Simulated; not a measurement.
# Ba8Al8Ge8H8, a composed functional: a self-consistent calculation at fixed positions

Program: an electronic-structure code (development build), plane waves with its own PAW datasets. The cell is a slab in vacuum. It was generated, and needn't be a real material.

## Input

Lengths are in Å, energies in eV and positions fractional. Keys for the starting density, mixing and convergence are left out.

```yaml
crystal:
  lattice:
    - [4.393405, 0.0, 0.0]
    - [2.399219, 3.531945, 0.0]
    - [0.0, 0.0, 56.15628185]
  atoms:
    - { symbol: Ba, position: [0.953763, 0.039749, 0.16029243] }
    - { symbol: Ba, position: [0.949255, 0.026142, 0.25358483] }
    - { symbol: Ba, position: [0.987421, 0.970277, 0.34471779] }
    - { symbol: Ba, position: [0.92905, 0.026642, 0.43779979] }
    - { symbol: Ba, position: [0.87483, 0.902241, 0.52450736] }
    - { symbol: Ba, position: [0.853535, 0.904094, 0.61753125] }
    - { symbol: Ba, position: [0.79361, 0.940802, 0.70659985] }
    - { symbol: Ba, position: [0.812291, 0.874504, 0.80050408] }
    - { symbol: Al, position: [0.639434, 0.671981, 0.21103786] }
    - { symbol: Al, position: [0.644211, 0.619016, 0.30535055] }
    - { symbol: Al, position: [0.569599, 0.629371, 0.39385575] }
    - { symbol: Al, position: [0.564204, 0.623601, 0.4835617] }
    - { symbol: Al, position: [0.517126, 0.554687, 0.57427475] }
    - { symbol: Al, position: [0.455719, 0.581118, 0.66439709] }
    - { symbol: Al, position: [0.518073, 0.554641, 0.7550001] }
    - { symbol: Al, position: [0.451027, 0.526435, 0.8486367] }
    - { symbol: Ge, position: [0.306879, 0.347564, 0.20239483] }
    - { symbol: Ge, position: [0.249713, 0.358628, 0.29298111] }
    - { symbol: Ge, position: [0.253069, 0.255884, 0.38980537] }
    - { symbol: Ge, position: [0.170612, 0.325152, 0.47336138] }
    - { symbol: Ge, position: [0.170214, 0.301048, 0.56984231] }
    - { symbol: Ge, position: [0.126374, 0.268224, 0.6571573] }
    - { symbol: Ge, position: [0.15367, 0.193992, 0.74972343] }
    - { symbol: Ge, position: [0.137583, 0.236922, 0.84198937] }
    - { symbol: H, position: [0.661718, 0.675317, 0.1513633] }
    - { symbol: H, position: [0.649504, 0.648597, 0.24824126] }
    - { symbol: H, position: [0.559328, 0.641039, 0.33415565] }
    - { symbol: H, position: [0.577043, 0.600144, 0.42246453] }
    - { symbol: H, position: [0.54803, 0.628288, 0.51297422] }
    - { symbol: H, position: [0.531125, 0.552112, 0.60662755] }
    - { symbol: H, position: [0.476125, 0.589146, 0.6982086] }
    - { symbol: H, position: [0.471663, 0.529821, 0.79072895] }
kpoints:
  mp_grid: { grid: [5, 5, 1], shift: [0.0, 0.5, 0.0] }
magnetization:
  spin_polarized: false
scf:
  occupations: { method: fermi_dirac }
  lower_state_search: "off"
hamiltonian:
  pseudopotentials: { kind: paw }
  xc: { exchange: rpw86, correlation: pbe }
efield:
  axis: 3
  dipole_correction: true
basis:
  ecutwfc: 420
```

## Result

- Free energy: -87179.1794 eV per cell, -2724.3494 eV per atom (its zero depends on the PAW datasets)
- Energy extrapolated to zero smearing: -87179.1258 eV per cell
- Valence electrons: 224
- k-points at the start of the run: 13
- Spin: not polarised

Electrons near each atom are the smooth valence density's integral over a sphere (radii in Å: Ba 1.40, Al 1.40, Ge 1.40, H 0.66). The spheres may overlap, only waves up to 11 Å⁻¹ are summed, and the values aren't ionic charges.

| Atom | Electrons |
|---|---|
| Ba 1 | 7.38 |
| Ba 2 | 7.44 |
| Ba 3 | 7.46 |
| Ba 4 | 7.49 |
| Ba 5 | 7.41 |
| Ba 6 | 7.44 |
| Ba 7 | 7.44 |
| Ba 8 | 7.44 |
| Al 9 | 2.17 |
| Al 10 | 2.33 |
| Al 11 | 2.50 |
| Al 12 | 2.41 |
| Al 13 | 2.28 |
| Al 14 | 2.25 |
| Al 15 | 2.27 |
| Al 16 | 2.07 |
| Ge 17 | 13.15 |
| Ge 18 | 13.13 |
| Ge 19 | 13.21 |
| Ge 20 | 13.24 |
| Ge 21 | 13.18 |
| Ge 22 | 13.19 |
| Ge 23 | 13.23 |
| Ge 24 | 13.10 |
| H 25 | 0.67 |
| H 26 | 0.68 |
| H 27 | 0.76 |
| H 28 | 0.77 |
| H 29 | 0.74 |
| H 30 | 0.70 |
| H 31 | 0.69 |
| H 32 | 0.68 |

Long-wave Fourier components of the smooth valence density, as the integral over the cell of the density times exp(-iG·r), in electrons:

| h k l | d, Å | Re | Im |
|---|---|---|---|
| 0 0 1 | 56.156 | -74.0 | 3.00 |
| 0 0 2 | 28.078 | -47.2 | 3.82 |
| 0 0 3 | 18.719 | -18.7 | 1.65 |
| 0 0 4 | 14.039 | 4.72 | 1.83 |
| 0 0 5 | 11.231 | 19.3 | -9.30 |
| 0 0 6 | 9.359 | 13.4 | -0.47 |
| 0 0 7 | 8.022 | 9.15 | -4.52 |
| 0 0 8 | 7.019 | -7.59 | 3.95 |
| 0 0 9 | 6.240 | -14.4 | 12.6 |
| 0 0 10 | 5.616 | -11.5 | 18.8 |
| 0 0 11 | 5.105 | 6.79 | -50.7 |
| 0 0 12 | 4.680 | 5.75 | 14.8 |
| 0 0 13 | 4.320 | 6.45 | 8.94 |
| 0 0 14 | 4.011 | 3.56 | 5.29 |

This state isn't known to be the ground state.
